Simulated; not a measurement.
# Li2Cr2O4, PBE +U: a self-consistent calculation at fixed positions

Program: an electronic-structure code (development build), plane waves with its own PAW datasets. The cell is a known structure type with other elements put in, at an estimated volume. It was generated, and needn't be a real material.

## Input

Lengths are in Å, energies in eV and positions fractional. Keys for the starting density, mixing and convergence are left out.

```yaml
crystal:
  lattice:
    - [1.4453, 2.503331, 0.0]
    - [-1.4453, 2.503331, 0.0]
    - [0.0, -3.337774, 9.61932]
  atoms:
    - { symbol: Li, position: [0.0, 0.0, 0.0] }
    - { symbol: Li, position: [0.0, 0.0, 0.5] }
    - { symbol: Cr, position: [0.5, 0.5, 0.25], spin: 3.0 }
    - { symbol: Cr, position: [0.5, 0.5, 0.75], spin: -3.0 }
    - { symbol: O, position: [0.2397, 0.2397, 0.35955] }
    - { symbol: O, position: [0.2397, 0.2397, 0.85955] }
    - { symbol: O, position: [0.7603, 0.7603, 0.14045] }
    - { symbol: O, position: [0.7603, 0.7603, 0.64045] }
kpoints:
  mp_grid: { grid: [7, 7, 2], shift: [0.0, 0.0, 0.0] }
magnetization:
  spin_polarized: true
scf:
  occupations: { method: gaussian, width: 0.013 }
hamiltonian:
  pseudopotentials: { kind: paw }
  xc: pbe
  hubbard:
    projectors: all-electron-ortho-atomic
    sites:
      - { species: Cr, l: d, u_eff: 5.71 }
      - { species: O, l: p, u_eff: 0.0 }
    v: [{ species: [Cr, O], l: [d, p], v: 0.43, r_cut: 2.368 }]
basis:
  ecutwfc: 420
```

## Result

- Free energy: -9435.4160 eV per cell, -1179.4270 eV per atom (its zero depends on the PAW datasets)
- Energy extrapolated to zero smearing: -9435.4160 eV per cell
- Valence electrons: 58
- k-points at the start of the run: 32
- Spin: collinear
- Total spin moment of the cell: about 0.0 μB

Electrons near each atom are the smooth valence density's integral over a sphere (radii in Å: Li 1.40, Cr 1.40, O 0.95). The spheres may overlap, only waves up to 11 Å⁻¹ are summed, and the values aren't ionic charges. The spin moments are the program's own, from other spheres that don't overlap.

| Atom | Electrons | Spin moment, μB |
|---|---|---|
| Li 1 | 3.26 | 0.00 |
| Li 2 | 3.26 | 0.00 |
| Cr 3 | 14.32 | 2.47 |
| Cr 4 | 14.32 | -2.47 |
| O 5 | 5.81 | -0.02 |
| O 6 | 5.81 | 0.02 |
| O 7 | 5.81 | -0.02 |
| O 8 | 5.81 | 0.02 |

Long-wave Fourier components of the smooth valence density, as its integral over the cell times exp(-iG·r), in electrons:

| h k l | d, Å | Re | Im |
|---|---|---|---|
| 0 0 2 | 4.810 | -22.6 | 0.00 |
| 0 1 0 | 2.466 | -11.8 | 0.00 |
| 1 0 0 | 2.466 | -11.8 | 0.00 |
| 1 1 -2 | 2.466 | -11.8 | 0.00 |
| 0 0 4 | 2.405 | 5.11 | 0.00 |
| 0 1 -2 | 2.365 | 4.05 | 0.00 |
| 1 0 -2 | 2.365 | 4.05 | 0.00 |
| 1 1 0 | 2.365 | 4.05 | 0.00 |
| 0 1 2 | 2.057 | 29.0 | 0.00 |
| 1 0 2 | 2.057 | 29.0 | 0.00 |
| 1 1 -4 | 2.057 | 29.0 | 0.00 |
| 0 1 -4 | 1.891 | -6.01 | 0.00 |
| 1 0 -4 | 1.891 | -6.01 | 0.00 |
| 1 1 2 | 1.891 | -6.01 | 0.00 |

This state isn't known to be the ground state.
